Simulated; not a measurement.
# TmC2, PBE: a self-consistent calculation at fixed positions

Program: an electronic-structure code (development build), plane waves with its own PAW datasets. The cell is a known structure type with other elements put in, at an estimated volume. It was generated, and needn't be a real material.

## Input

Lengths are in Å, energies in eV and positions fractional. Keys for the starting density, mixing and convergence are left out.

```yaml
crystal:
  lattice:
    - [0.0, 2.561166, 2.561166]
    - [2.561166, 0.0, 2.561166]
    - [2.561166, 2.561166, 0.0]
  atoms:
    - { symbol: Tm, position: [0.0, 0.0, 0.0] }
    - { symbol: C, position: [0.25, 0.25, 0.25] }
    - { symbol: C, position: [0.75, 0.75, 0.75] }
kpoints:
  mp_grid: { grid: [6, 6, 6], shift: [0.0, 0.0, 0.0] }
magnetization:
  spin_polarized: false
scf:
  occupations: { method: fermi_dirac }
  lower_state_search: "off"
hamiltonian:
  pseudopotentials: { kind: paw }
  xc: pbe
basis:
  ecutwfc: 420
```

## Result

- Free energy: -13408.1973 eV per cell, -4469.3991 eV per atom (its zero depends on the PAW datasets)
- Energy extrapolated to zero smearing: -13408.1270 eV per cell
- Valence electrons: 31
- k-points at the start of the run: 16
- Spin: not polarised

Electrons near each atom are the smooth valence density's integral over a sphere (radii in Å: Tm 1.40, C 1.06). The spheres may overlap, only waves up to 11 Å⁻¹ are summed, and the values aren't ionic charges.

| Atom | Electrons |
|---|---|
| Tm 1 | 21.80 |
| C 2 | 3.59 |
| C 3 | 3.59 |

Long-wave Fourier components of the smooth valence density, as its integral over the cell times exp(-iG·r), in electrons:

| h k l | d, Å | Re | Im |
|---|---|---|---|
| 0 0 1 | 2.957 | 15.6 | 0.00 |
| 0 1 0 | 2.957 | 15.6 | 0.00 |
| 1 0 0 | 2.957 | 15.6 | 0.00 |
| 1 1 1 | 2.957 | 15.6 | 0.00 |
| 0 1 1 | 2.561 | 10.4 | 0.00 |
| 1 0 1 | 2.561 | 10.4 | 0.00 |
| 1 1 0 | 2.561 | 10.4 | 0.00 |
| 0 1 -1 | 1.811 | 12.0 | 0.00 |
| 1 0 -1 | 1.811 | 12.0 | 0.00 |
| 1 1 2 | 1.811 | 12.0 | 0.00 |
| 1 2 1 | 1.811 | 12.0 | 0.00 |
| 1 -1 0 | 1.811 | 12.0 | 0.00 |
| 2 1 1 | 1.811 | 12.0 | 0.00 |
| 0 1 2 | 1.544 | 8.33 | 0.00 |

This state isn't known to be the ground state.
